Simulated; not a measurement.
# Sb3Cl18Rb6, PBE: a self-consistent calculation at fixed positions

Program: an electronic-structure code (development build), plane waves with its own PAW datasets. The cell is a slab in vacuum. It was generated, and needn't be a real material.

## Input

Lengths are in Å, energies in eV and positions fractional. Keys for the starting density, mixing and convergence are left out.

```yaml
crystal:
  lattice:
    - [7.334251, 0.0, 0.0]
    - [0.085639, 10.327522, 0.0]
    - [0.0, 0.0, 26.38114282]
  atoms:
    - { symbol: Sb, position: [0.099486, 0.12402, 0.32624405] }
    - { symbol: Sb, position: [0.607142, 0.633444, 0.46680587] }
    - { symbol: Sb, position: [0.146473, 0.105823, 0.59796839] }
    - { symbol: Cl, position: [0.894933, 0.624719, 0.39312773] }
    - { symbol: Cl, position: [0.356463, 0.090616, 0.53543587] }
    - { symbol: Cl, position: [0.898422, 0.648486, 0.67780016] }
    - { symbol: Cl, position: [0.098712, 0.341261, 0.32345303] }
    - { symbol: Cl, position: [0.625633, 0.853326, 0.46168003] }
    - { symbol: Cl, position: [0.154007, 0.377448, 0.61197965] }
    - { symbol: Cl, position: [0.901278, 0.138863, 0.38880119] }
    - { symbol: Cl, position: [0.38485, 0.631545, 0.53502275] }
    - { symbol: Cl, position: [0.927586, 0.130925, 0.67070876] }
    - { symbol: Cl, position: [0.102317, 0.893479, 0.32624713] }
    - { symbol: Cl, position: [0.616019, 0.393165, 0.46120076] }
    - { symbol: Cl, position: [0.12952, 0.890588, 0.602985] }
    - { symbol: Cl, position: [0.344751, 0.111266, 0.39226766] }
    - { symbol: Cl, position: [0.845878, 0.623222, 0.52940148] }
    - { symbol: Cl, position: [0.358909, 0.13775, 0.6700487] }
    - { symbol: Cl, position: [0.411513, 0.620193, 0.39648573] }
    - { symbol: Cl, position: [0.89965, 0.111818, 0.53853461] }
    - { symbol: Cl, position: [0.380349, 0.643424, 0.6762354] }
    - { symbol: Rb, position: [0.60903, 0.366606, 0.33411475] }
    - { symbol: Rb, position: [0.159126, 0.879828, 0.46260319] }
    - { symbol: Rb, position: [0.608294, 0.380017, 0.60333657] }
    - { symbol: Rb, position: [0.629167, 0.881286, 0.32219984] }
    - { symbol: Rb, position: [0.085124, 0.386303, 0.46722283] }
    - { symbol: Rb, position: [0.613379, 0.895693, 0.60678149] }
kpoints:
  mp_grid: { grid: [3, 2, 1], shift: [0.0, 0.0, 0.0] }
magnetization:
  spin_polarized: false
scf:
  occupations: { method: fermi_dirac }
  lower_state_search: "off"
hamiltonian:
  pseudopotentials: { kind: paw }
  xc: pbe
efield:
  axis: 3
  dipole_correction: true
  amplitude: 0.172
basis:
  ecutwfc: 420
```

## Result

- Free energy: -58515.8605 eV per cell, -2167.2541 eV per atom (its zero depends on the PAW datasets)
- Energy extrapolated to zero smearing: -58515.6410 eV per cell
- Valence electrons: 225
- k-points at the start of the run: 4
- Spin: not polarised

Electrons near each atom are the smooth valence density's integral over a sphere (radii in Å: Sb 1.40, Cl 1.28, Rb 1.40). The spheres may overlap, only waves up to 11 Å⁻¹ are summed, and the values aren't ionic charges.

| Atom | Electrons |
|---|---|
| Sb 1 | 13.40 |
| Sb 2 | 13.27 |
| Sb 3 | 13.26 |
| Cl 4 | 6.18 |
| Cl 5 | 6.31 |
| Cl 6 | 5.95 |
| Cl 7 | 6.35 |
| Cl 8 | 6.32 |
| Cl 9 | 6.08 |
| Cl 10 | 6.34 |
| Cl 11 | 6.21 |
| Cl 12 | 6.15 |
| Cl 13 | 6.28 |
| Cl 14 | 6.25 |
| Cl 15 | 6.28 |
| Cl 16 | 6.21 |
| Cl 17 | 6.24 |
| Cl 18 | 6.16 |
| Cl 19 | 6.29 |
| Cl 20 | 6.24 |
| Cl 21 | 5.97 |
| Rb 22 | 7.43 |
| Rb 23 | 7.44 |
| Rb 24 | 7.42 |
| Rb 25 | 7.42 |
| Rb 26 | 7.43 |
| Rb 27 | 7.43 |

Long-wave Fourier components of the smooth valence density, as its integral over the cell times exp(-iG·r), in electrons:

| h k l | d, Å | Re | Im |
|---|---|---|---|
| 0 0 1 | 26.381 | -165 | -9.90 |
| 0 0 2 | 13.191 | 41.6 | 6.09 |
| 0 1 0 | 10.328 | 14.8 | -7.28 |
| 0 1 1 | 9.617 | -8.95 | -0.94 |
| 0 1 -1 | 9.617 | -2.63 | 1.31 |
| 0 0 3 | 8.794 | 41.2 | 6.94 |
| 0 1 2 | 8.132 | -16.2 | 6.90 |
| 0 1 -2 | 8.132 | -8.58 | 22.4 |
| 1 0 0 | 7.334 | 9.17 | -12.9 |
| 1 0 1 | 7.066 | 3.91 | 2.68 |
| 1 0 -1 | 7.066 | -6.13 | 10.1 |
| 0 1 3 | 6.695 | 39.9 | -2.42 |
| 0 1 -3 | 6.695 | 5.62 | -45.9 |
| 0 0 4 | 6.595 | -37.4 | -11.7 |

This state isn't known to be the ground state.
